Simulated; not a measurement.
# Cu2S2Fe2O2, PBE: a self-consistent calculation at fixed positions

Program: an electronic-structure code (development build), plane waves with its own PAW datasets. The cell matches entry 7129253 of the Crystallography Open Database, at 0.972 times its volume per atom.

## Input

Lengths are in Å, energies in eV and positions fractional. Keys for the starting density, mixing and convergence are left out.

```yaml
crystal:
  lattice:
    - [3.786388, 0.0, 0.0]
    - [0.0, 3.786388, 0.0]
    - [0.0, 0.0, 8.564672]
  atoms:
    - { symbol: Cu, position: [0.75, 0.25, 0.5] }
    - { symbol: Cu, position: [0.25, 0.75, 0.5] }
    - { symbol: S, position: [0.25, 0.25, 0.3442] }
    - { symbol: S, position: [0.75, 0.75, 0.6558] }
    - { symbol: Fe, position: [0.25, 0.75, 0.0] }
    - { symbol: Fe, position: [0.75, 0.25, 0.0] }
    - { symbol: O, position: [0.25, 0.25, 0.9256] }
    - { symbol: O, position: [0.75, 0.75, 0.0744] }
kpoints:
  mp_grid: { grid: [5, 5, 2], shift: [0.5, 0.5, 0.0] }
magnetization:
  spin_polarized: false
scf:
  occupations: { method: fermi_dirac }
  lower_state_search: "off"
hamiltonian:
  pseudopotentials: { kind: paw }
  xc: pbe
basis:
  ecutwfc: 420
```

## Result

- Free energy: -25146.7933 eV per cell, -3143.3492 eV per atom (its zero depends on the PAW datasets)
- Energy extrapolated to zero smearing: -25146.5866 eV per cell
- Valence electrons: 94
- k-points at the start of the run: 12
- Spin: not polarised

Electrons near each atom are the smooth valence density's integral over a sphere (radii in Å: Cu 1.40, S 1.32, Fe 1.40, O 0.95). The spheres may overlap, only waves up to 11 Å⁻¹ are summed, and the values aren't ionic charges.

| Atom | Electrons |
|---|---|
| Cu 1 | 18.87 |
| Cu 2 | 18.87 |
| S 3 | 5.33 |
| S 4 | 5.33 |
| Fe 5 | 15.87 |
| Fe 6 | 15.87 |
| O 7 | 5.61 |
| O 8 | 5.61 |

Long-wave Fourier components of the smooth valence density, as its integral over the cell times exp(-iG·r), in electrons:

| h k l | d, Å | Re | Im |
|---|---|---|---|
| 0 0 1 | 8.565 | -1.91 | 0.00 |
| 0 0 2 | 4.282 | 62.3 | 0.00 |
| 0 1 1 | 3.463 | -0.97 | 0.00 |
| 0 1 -1 | 3.463 | 0.97 | 0.00 |
| 1 0 1 | 3.463 | -0.97 | 0.00 |
| 1 0 -1 | 3.463 | 0.97 | 0.00 |
| 0 0 3 | 2.855 | -0.38 | 0.00 |
| 0 1 2 | 2.837 | 11.2 | 0.00 |
| 0 1 -2 | 2.837 | -11.2 | 0.00 |
| 1 0 2 | 2.837 | 11.2 | 0.00 |
| 1 0 -2 | 2.837 | -11.2 | 0.00 |
| 1 1 0 | 2.677 | 36.5 | 0.00 |
| 1 -1 0 | 2.677 | -36.5 | 0.00 |
| 1 1 1 | 2.555 | -11.0 | 0.00 |

This state isn't known to be the ground state.
